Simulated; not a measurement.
# Pd6Cm2, PBE: a self-consistent calculation at fixed positions

Program: an electronic-structure code (development build), plane waves with its own PAW datasets. The cell is strained, with displaced atoms. It was generated, and needn't be a real material.

## Input

Lengths are in Å, energies in eV and positions fractional. Keys for the starting density, mixing and convergence are left out.

```yaml
crystal:
  lattice:
    - [8.352109, -0.163287, 0.112607]
    - [-0.081643, 4.077042, -0.162898]
    - [0.056304, -0.162898, 4.212868]
  atoms:
    - { symbol: Pd, position: [0.016299, 0.531269, 0.504111], spin: 1.0 }
    - { symbol: Pd, position: [0.49045, 0.498479, 0.491409], spin: -1.0 }
    - { symbol: Pd, position: [0.230152, 0.003901, 0.484718], spin: 1.0 }
    - { symbol: Pd, position: [0.73542, 0.009449, 0.48596], spin: -1.0 }
    - { symbol: Pd, position: [0.280319, 0.525504, 0.017336], spin: 1.0 }
    - { symbol: Pd, position: [0.769031, 0.485811, 0.995877], spin: -1.0 }
    - { symbol: Cm, position: [0.996925, 0.960536, 0.992232], spin: 7.0 }
    - { symbol: Cm, position: [0.50811, 0.98872, 0.990492], spin: -7.0 }
kpoints:
  mp_grid: { grid: [2, 5, 4], shift: [0.0, 0.5, 0.0] }
magnetization:
  spin_polarized: true
scf:
  occupations: { method: fermi_dirac }
hamiltonian:
  pseudopotentials: { kind: paw }
  xc: pbe
basis:
  ecutwfc: 420
```

## Result

- Free energy: -74230.8758 eV per cell, -9278.8595 eV per atom (its zero depends on the PAW datasets)
- Energy extrapolated to zero smearing: -74230.8397 eV per cell
- Valence electrons: 144
- k-points at the start of the run: 22
- Spin: collinear
- Total spin moment of the cell: about 0.0 μB

Electrons near each atom are the smooth valence density's integral over a sphere (radii in Å: Pd 1.40, Cm 1.40). The spheres may overlap, only waves up to 11 Å⁻¹ are summed, and the values aren't ionic charges. The spin moments are the program's own, from other spheres that don't overlap.

| Atom | Electrons | Spin moment, μB |
|---|---|---|
| Pd 1 | 17.40 | 0.05 |
| Pd 2 | 17.36 | -0.04 |
| Pd 3 | 17.37 | 0.02 |
| Pd 4 | 17.32 | -0.02 |
| Pd 5 | 17.39 | -0.03 |
| Pd 6 | 17.36 | 0.02 |
| Cm 7 | 15.60 | 6.44 |
| Cm 8 | 15.60 | -6.46 |

Long-wave Fourier components of the smooth valence density, as its integral over the cell times exp(-iG·r), in electrons:

| h k l | d, Å | Re | Im |
|---|---|---|---|
| 1 0 0 | 8.345 | -0.68 | -1.36 |
| 0 0 1 | 4.202 | -3.39 | -2.84 |
| 2 0 0 | 4.173 | -1.78 | 0.58 |
| 0 1 0 | 4.066 | -3.42 | 6.38 |
| 1 0 1 | 3.791 | -3.29 | 4.42 |
| 1 0 -1 | 3.717 | 0.61 | 1.92 |
| 1 -1 0 | 3.711 | -2.58 | -1.56 |
| 1 1 0 | 3.601 | 5.21 | 6.83 |
| 0 1 -1 | 3.042 | -4.25 | 2.54 |
| 2 0 1 | 2.998 | -3.18 | 16.2 |
| 2 -1 0 | 2.969 | -4.55 | -17.0 |
| 2 0 -1 | 2.925 | -3.46 | 8.63 |
| 1 -1 1 | 2.902 | -0.67 | -1.41 |
| 2 1 0 | 2.858 | -4.97 | -6.15 |

This state isn't known to be the ground state. An open f shell has many self-consistent states, and a run often ends in a higher one.
